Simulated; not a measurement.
# Dy4Si4Mn4, r2SCAN: a self-consistent calculation at fixed positions

Program: an electronic-structure code (development build), plane waves with its own PAW datasets. The cell is a known structure type with other elements put in, at an estimated volume. It was generated, and needn't be a real material.

## Input

Lengths are in Å, energies in eV and positions fractional. Keys for the starting density, mixing and convergence are left out.

```yaml
crystal:
  lattice:
    - [6.962015, 0.0, 0.0]
    - [0.0, 4.044502, 0.0]
    - [0.0, 0.0, 8.002234]
  atoms:
    - { symbol: Dy, position: [0.02488, 0.25, 0.67835] }
    - { symbol: Dy, position: [0.47512, 0.75, 0.17835] }
    - { symbol: Dy, position: [0.52488, 0.25, 0.82165] }
    - { symbol: Dy, position: [0.97512, 0.75, 0.32165] }
    - { symbol: Si, position: [0.2742, 0.25, 0.3765] }
    - { symbol: Si, position: [0.2258, 0.75, 0.8765] }
    - { symbol: Si, position: [0.7742, 0.25, 0.1235] }
    - { symbol: Si, position: [0.7258, 0.75, 0.6235] }
    - { symbol: Mn, position: [0.1378, 0.25, 0.0572] }
    - { symbol: Mn, position: [0.3622, 0.75, 0.5572] }
    - { symbol: Mn, position: [0.6378, 0.25, 0.4428] }
    - { symbol: Mn, position: [0.8622, 0.75, 0.9428] }
kpoints:
  mp_grid: { grid: [3, 5, 3], shift: [0.0, 0.5, 0.0] }
magnetization:
  spin_polarized: false
scf:
  occupations: { method: fermi_dirac }
  lower_state_search: standard
hamiltonian:
  pseudopotentials: { kind: paw }
  xc: r2scan
basis:
  ecutwfc: 500
```

## Result

- Free energy: -60626.8310 eV per cell, -5052.2359 eV per atom (its zero depends on the PAW datasets)
- Energy extrapolated to zero smearing: -60626.1116 eV per cell
- Valence electrons: 156
- k-points at the start of the run: 12
- Spin: not polarised

Electrons near each atom are the smooth valence density's integral over a sphere (radii in Å: Dy 1.40, Si 1.40, Mn 1.40). The spheres may overlap, only waves up to 11 Å⁻¹ are summed, and the values aren't ionic charges.

| Atom | Electrons |
|---|---|
| Dy 1 | 17.88 |
| Dy 2 | 17.88 |
| Dy 3 | 17.88 |
| Dy 4 | 17.88 |
| Si 5 | 3.46 |
| Si 6 | 3.46 |
| Si 7 | 3.46 |
| Si 8 | 3.46 |
| Mn 9 | 14.39 |
| Mn 10 | 14.39 |
| Mn 11 | 14.39 |
| Mn 12 | 14.39 |

Long-wave Fourier components of the smooth valence density, as its integral over the cell times exp(-iG·r), in electrons:

| h k l | d, Å | Re | Im |
|---|---|---|---|
| 1 0 1 | 5.252 | 4.34 | 0.00 |
| 1 0 -1 | 5.252 | 4.34 | 0.00 |
| 0 0 2 | 4.001 | -0.70 | 0.00 |
| 0 1 1 | 3.610 | 30.0 | 0.00 |
| 0 1 -1 | 3.610 | -30.0 | 0.00 |
| 2 0 0 | 3.481 | 39.4 | 0.00 |
| 1 0 2 | 3.469 | -23.2 | 0.00 |
| 1 0 -2 | 3.469 | 23.2 | 0.00 |
| 1 1 1 | 3.204 | -23.7 | 0.00 |
| 1 1 -1 | 3.204 | -23.7 | 0.00 |
| 1 -1 1 | 3.204 | 23.7 | 0.00 |
| 1 -1 -1 | 3.204 | 23.7 | 0.00 |
| 2 0 1 | 3.192 | 0.79 | 0.00 |
| 2 0 -1 | 3.192 | -0.79 | 0.00 |

This state isn't known to be the ground state.
